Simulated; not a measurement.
# Te2Cu3O6Br2, PBE: a self-consistent calculation at fixed positions

Program: an electronic-structure code (development build), plane waves with its own PAW datasets. The cell is strained, with displaced atoms. It was generated, and needn't be a real material.

## Input

Lengths are in Å, energies in eV and positions fractional. Keys for the starting density, mixing and convergence are left out.

```yaml
crystal:
  lattice:
    - [-7.886207, 0.074989, -0.014221]
    - [-1.302849, -3.033388, 4.334563]
    - [-1.360263, 3.080858, 4.350096]
  atoms:
    - { symbol: Te, position: [0.723322, 0.650519, 0.68633] }
    - { symbol: Te, position: [0.219389, 0.355541, 0.362097] }
    - { symbol: Cu, position: [0.646879, 0.074108, 0.072531] }
    - { symbol: Cu, position: [0.331534, 0.910181, 0.929519] }
    - { symbol: O, position: [0.630748, 0.391938, 0.776037] }
    - { symbol: O, position: [0.370594, 0.210481, 0.610176] }
    - { symbol: O, position: [0.365473, 0.646044, 0.196382] }
    - { symbol: O, position: [0.641111, 0.772999, 0.411875] }
    - { symbol: Cu, position: [0.506565, 0.497182, 0.511826] }
    - { symbol: O, position: [0.351528, 0.17734, 0.156162] }
    - { symbol: O, position: [0.635404, 0.884088, 0.842302] }
    - { symbol: Br, position: [0.855336, 0.202672, 0.17924] }
    - { symbol: Br, position: [0.1315, 0.744045, 0.792514] }
kpoints:
  mp_grid: { grid: [3, 4, 4], shift: [0.5, 0.0, 0.5] }
magnetization:
  spin_polarized: false
scf:
  occupations: { method: fermi_dirac }
  lower_state_search: "off"
hamiltonian:
  pseudopotentials: { kind: paw }
  xc: pbe
basis:
  ecutwfc: 420
```

## Result

- Free energy: -42793.2255 eV per cell, -3291.7866 eV per atom (its zero depends on the PAW datasets)
- Energy extrapolated to zero smearing: -42793.1497 eV per cell
- Valence electrons: 139
- k-points at the start of the run: 24
- Spin: not polarised

Electrons near each atom are the smooth valence density's integral over a sphere (radii in Å: Te 1.40, Cu 1.40, O 0.95, Br 1.40). The spheres may overlap, only waves up to 11 Å⁻¹ are summed, and the values aren't ionic charges.

| Atom | Electrons |
|---|---|
| Te 1 | 16.93 |
| Te 2 | 14.96 |
| Cu 3 | 19.17 |
| Cu 4 | 19.50 |
| O 5 | 6.17 |
| O 6 | 5.79 |
| O 7 | 5.83 |
| O 8 | 6.05 |
| Cu 9 | 19.41 |
| O 10 | 5.79 |
| O 11 | 5.88 |
| Br 12 | 6.20 |
| Br 13 | 6.09 |

Long-wave Fourier components of the smooth valence density, as its integral over the cell times exp(-iG·r), in electrons:

| h k l | d, Å | Re | Im |
|---|---|---|---|
| 1 0 0 | 7.543 | -52.0 | -0.31 |
| 0 0 1 | 5.012 | 4.06 | 4.24 |
| 0 1 0 | 4.988 | -0.16 | 1.40 |
| 1 0 1 | 4.575 | -9.23 | -4.04 |
| 1 1 0 | 4.490 | -6.08 | -1.68 |
| 1 1 1 | 4.353 | 17.5 | 3.07 |
| 0 1 1 | 4.345 | 25.0 | -0.42 |
| 1 -1 0 | 3.894 | 7.14 | 2.59 |
| 1 0 -1 | 3.864 | 12.0 | 4.39 |
| 2 0 0 | 3.772 | -22.8 | -10.7 |
| 2 1 1 | 3.376 | -10.6 | -4.64 |
| 1 -1 -1 | 3.365 | -78.8 | -4.31 |
| 2 0 1 | 3.317 | -11.1 | 4.66 |
| 2 1 0 | 3.259 | -12.8 | 1.58 |

This state isn't known to be the ground state.
